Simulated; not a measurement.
# In, PBE: a self-consistent calculation at fixed positions

Program: an electronic-structure code (development build), plane waves with its own PAW datasets. The cell matches entry 9017525 of the Crystallography Open Database, at 0.993 times its volume per atom.

## Input

Lengths are in Å, energies in eV and positions fractional. Keys for the starting density, mixing and convergence are left out.

```yaml
crystal:
  lattice:
    - [-1.62281472, 1.62281472, 2.46564877]
    - [1.62281472, -1.62281472, 2.46564877]
    - [1.62281472, 1.62281472, -2.46564877]
  atoms:
    - { symbol: In, position: [0.0, 0.0, 0.0] }
kpoints:
  mp_grid: { grid: [7, 7, 8], shift: [0.5, 0.5, 0.5] }
magnetization:
  spin_polarized: false
scf:
  occupations: { method: fermi_dirac }
  lower_state_search: "off"
hamiltonian:
  pseudopotentials: { kind: paw }
  xc: pbe
basis:
  ecutwfc: 420
```

## Result

- Free energy: -5597.8442 eV per cell, -5597.8442 eV per atom (its zero depends on the PAW datasets)
- Energy extrapolated to zero smearing: -5597.8366 eV per cell
- Valence electrons: 13
- k-points at the start of the run: 112
- Spin: not polarised

Electrons near each atom are the smooth valence density's integral over a sphere (radii in Å: In 1.40). The spheres may overlap, only waves up to 11 Å⁻¹ are summed, and the values aren't ionic charges.

| Atom | Electrons |
|---|---|
| In 1 | 11.39 |

Long-wave Fourier components of the smooth valence density, as its integral over the cell times exp(-iG·r), in electrons:

| h k l | d, Å | Re | Im |
|---|---|---|---|
| 0 1 -1 | 2.711 | 6.84 | 0.00 |
| 0 1 0 | 2.711 | 6.84 | 0.00 |
| 1 0 0 | 2.711 | 6.84 | 0.00 |
| 1 0 -1 | 2.711 | 6.84 | 0.00 |
| 1 1 -1 | 2.466 | 6.20 | 0.00 |
| 0 0 1 | 2.295 | 5.67 | 0.00 |
| 1 -1 0 | 2.295 | 5.67 | 0.00 |
| 0 2 -1 | 1.680 | 3.57 | 0.00 |
| 1 1 0 | 1.680 | 3.57 | 0.00 |
| 1 1 -2 | 1.680 | 3.57 | 0.00 |
| 2 0 -1 | 1.680 | 3.57 | 0.00 |
| 1 -1 1 | 1.623 | 3.35 | 0.00 |
| 1 -1 -1 | 1.623 | 3.35 | 0.00 |
| 1 2 -2 | 1.466 | 2.69 | 0.00 |

This state isn't known to be the ground state.
